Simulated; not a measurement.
# Zn2Ho2As2, HSE06: a self-consistent calculation at fixed positions

Program: an electronic-structure code (development build), plane waves with its own PAW datasets. The cell is a known structure type with other elements put in, at an estimated volume. It was generated, and needn't be a real material.

## Input

Lengths are in Å, energies in eV and positions fractional. Keys for the starting density, mixing and convergence are left out.

```yaml
crystal:
  lattice:
    - [4.136285, 0.0, 0.0]
    - [0.0, 4.136285, 0.0]
    - [0.0, 0.0, 6.954786]
  atoms:
    - { symbol: Zn, position: [0.0, 0.0, 0.0] }
    - { symbol: Zn, position: [0.5, 0.5, 0.0] }
    - { symbol: Ho, position: [0.5, 0.0, 0.76] }
    - { symbol: Ho, position: [0.0, 0.5, 0.24] }
    - { symbol: As, position: [0.5, 0.0, 0.24] }
    - { symbol: As, position: [0.0, 0.5, 0.76] }
kpoints:
  mp_grid: { grid: [3, 3, 2], shift: [0, 0, 0] }
magnetization:
  spin_polarized: false
scf:
  occupations: { method: fermi_dirac, width: 0.0171 }
hamiltonian:
  pseudopotentials: { kind: paw }
  xc: hse06
basis:
  ecutwfc: 420
```

## Result

The hybrid ran on the mesh above. Its free energy and density were then corrected to a 4×4×3 mesh, by adding the change that a PBE run showed between the two meshes.

- Free energy: -38983.3541 eV per cell, -6497.2257 eV per atom (its zero depends on the PAW datasets)
- Valence electrons: 96
- Spin: not polarised

Electrons near each atom are the smooth valence density's integral over a sphere (radii in Å: Zn 1.40, Ho 1.40, As 1.40). The spheres may overlap, only waves up to 11 Å⁻¹ are summed, and the values aren't ionic charges.

| Atom | Electrons |
|---|---|
| Zn 1 | 11.76 |
| Zn 2 | 11.76 |
| Ho 3 | 19.13 |
| Ho 4 | 19.13 |
| As 5 | 14.27 |
| As 6 | 14.27 |

Long-wave Fourier components of the smooth valence density, as its integral over the cell times exp(-iG·r), in electrons:

| h k l | d, Å | Re | Im |
|---|---|---|---|
| 0 0 1 | 6.955 | 26.3 | 0.00 |
| 0 1 1 | 3.555 | 0.00 | 7.67 |
| 0 1 -1 | 3.555 | 0.00 | -7.67 |
| 1 0 1 | 3.555 | 0.00 | -7.68 |
| 1 0 -1 | 3.555 | 0.00 | 7.68 |
| 0 0 2 | 3.477 | -33.3 | 0.00 |
| 1 1 0 | 2.925 | -29.5 | 0.00 |
| 1 -1 0 | 2.925 | -29.5 | 0.00 |
| 1 1 1 | 2.696 | 13.0 | 0.01 |
| 1 1 -1 | 2.696 | 13.0 | -0.01 |
| 1 -1 1 | 2.696 | 13.0 | -0.01 |
| 1 -1 -1 | 2.696 | 13.0 | 0.01 |
| 0 1 2 | 2.662 | 0.00 | 1.01 |
| 0 1 -2 | 2.662 | 0.00 | -1.01 |

This state isn't known to be the ground state.
